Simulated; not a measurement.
# Te4Sc4, PBE: a self-consistent calculation at fixed positions

Program: an electronic-structure code (development build), plane waves with its own PAW datasets. The cell is a slab in vacuum. It was generated, and needn't be a real material.

## Input

Lengths are in Å, energies in eV and positions fractional. Keys for the starting density, mixing and convergence are left out.

```yaml
crystal:
  lattice:
    - [6.985084, 0.0, 0.0]
    - [-0.036598, 13.614928, 0.0]
    - [0.0, 0.0, 15.90825308]
  atoms:
    - { symbol: Te, position: [0.384345, 0.272293, 0.50104685] }
    - { symbol: Te, position: [0.103003, 0.757319, 0.51650044] }
    - { symbol: Te, position: [0.765511, 0.98582, 0.49543328] }
    - { symbol: Te, position: [0.720493, 0.50607, 0.48349956] }
    - { symbol: Sc, position: [0.43143, 0.615942, 0.50506907] }
    - { symbol: Sc, position: [0.086111, 0.129189, 0.50575441] }
    - { symbol: Sc, position: [0.394274, 0.877193, 0.50128946] }
    - { symbol: Sc, position: [0.061053, 0.375651, 0.50321182] }
kpoints:
  mp_grid: { grid: [3, 2, 1], shift: [0.5, 0.5, 0.0] }
magnetization:
  spin_polarized: false
scf:
  occupations: { method: fermi_dirac }
hamiltonian:
  pseudopotentials: { kind: paw }
  xc: pbe
basis:
  ecutwfc: 420
efield:
  axis: 3
  dipole_correction: true
```

## Result

- Free energy: -36460.9080 eV per cell, -4557.6135 eV per atom (its zero depends on the PAW datasets)
- Energy extrapolated to zero smearing: -36460.7563 eV per cell
- Valence electrons: 108
- k-points at the start of the run: 3
- Spin: not polarised

Electrons near each atom are the smooth valence density's integral over a sphere (radii in Å: Te 1.40, Sc 1.40). The spheres may overlap, only waves up to 11 Å⁻¹ are summed, and the values aren't ionic charges.

| Atom | Electrons |
|---|---|
| Te 1 | 14.14 |
| Te 2 | 14.14 |
| Te 3 | 14.07 |
| Te 4 | 14.20 |
| Sc 5 | 9.39 |
| Sc 6 | 9.27 |
| Sc 7 | 9.35 |
| Sc 8 | 9.35 |

Long-wave Fourier components of the smooth valence density, as its integral over the cell times exp(-iG·r), in electrons:

| h k l | d, Å | Re | Im |
|---|---|---|---|
| 0 0 1 | 15.908 | -105 | 0.66 |
| 0 1 0 | 13.615 | -1.99 | 1.44 |
| 0 1 1 | 10.344 | 0.64 | -0.17 |
| 0 1 -1 | 10.344 | 3.15 | -2.47 |
| 0 0 2 | 7.954 | 97.6 | -1.23 |
| 1 0 0 | 6.985 | 0.29 | -7.73 |
| 0 1 2 | 6.868 | 0.72 | -1.13 |
| 0 1 -2 | 6.868 | -3.92 | 3.12 |
| 0 2 0 | 6.808 | 1.13 | 6.77 |
| 1 0 1 | 6.396 | 3.00 | 9.12 |
| 1 0 -1 | 6.396 | -3.47 | 6.21 |
| 0 2 1 | 6.258 | -0.98 | -10.0 |
| 0 2 -1 | 6.258 | -1.24 | -3.24 |
| 1 -1 0 | 6.222 | 8.30 | -0.41 |

This state isn't known to be the ground state.
